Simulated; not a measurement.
# LiMg2GaSi, PBE: a self-consistent calculation at fixed positions

Program: an electronic-structure code (development build), plane waves with its own PAW datasets. The cell is a crystal's, with a point defect. It was generated, and needn't be a real material.

## Input

Lengths are in Å, energies in eV and positions fractional. Keys for the starting density, mixing and convergence are left out.

```yaml
crystal:
  lattice:
    - [0.015531, 3.482332, 3.493228]
    - [3.501541, 0.002403, 3.506356]
    - [3.527826, 3.521745, -0.023882]
  atoms:
    - { symbol: Li, position: [0.500375, 0.506959, 0.494388] }
    - { symbol: Mg, position: [0.253496, 0.253368, 0.245176] }
    - { symbol: Mg, position: [0.750063, 0.744523, 0.764474] }
    - { symbol: Ga, position: [0.001758, 0.998933, 0.001733] }
    - { symbol: Si, position: [0.243944, 0.657901, 0.862823] }
kpoints:
  mp_grid: { grid: [5, 5, 5], shift: [0.5, 0.5, 0.0] }
magnetization:
  spin_polarized: false
scf:
  occupations: { method: fermi_dirac }
  lower_state_search: "off"
hamiltonian:
  pseudopotentials: { kind: paw }
  xc: pbe
basis:
  ecutwfc: 420
```

## Result

- Free energy: -8463.6730 eV per cell, -1692.7346 eV per atom (its zero depends on the PAW datasets)
- Energy extrapolated to zero smearing: -8463.6442 eV per cell
- Valence electrons: 40
- k-points at the start of the run: 63
- Spin: not polarised

Electrons near each atom are the smooth valence density's integral over a sphere (radii in Å: Li 1.40, Mg 1.40, Ga 1.40, Si 1.40). The spheres may overlap, only waves up to 11 Å⁻¹ are summed, and the values aren't ionic charges.

| Atom | Electrons |
|---|---|
| Li 1 | 3.14 |
| Mg 2 | 9.31 |
| Mg 3 | 9.00 |
| Ga 4 | 12.58 |
| Si 5 | 4.87 |

Long-wave Fourier components of the smooth valence density, as its integral over the cell times exp(-iG·r), in electrons:

| h k l | d, Å | Re | Im |
|---|---|---|---|
| 0 0 1 | 4.083 | 10.7 | 1.44 |
| 1 1 1 | 4.047 | 8.12 | 2.02 |
| 0 1 0 | 4.043 | 6.59 | 1.94 |
| 1 0 0 | 4.023 | 8.16 | -2.24 |
| 1 1 0 | 3.512 | -1.81 | 0.98 |
| 0 1 1 | 3.507 | -4.98 | 0.39 |
| 1 0 1 | 3.501 | -1.86 | -0.63 |
| 1 1 2 | 2.492 | 22.2 | -0.53 |
| 0 1 -1 | 2.492 | 22.8 | 1.07 |
| 1 0 -1 | 2.485 | 22.2 | -0.28 |
| 1 2 1 | 2.478 | 22.1 | -0.77 |
| 2 1 1 | 2.466 | 23.1 | -0.85 |
| 1 -1 0 | 2.463 | 22.0 | -0.05 |
| 1 1 -1 | 2.127 | 4.65 | 0.21 |

This state isn't known to be the ground state.
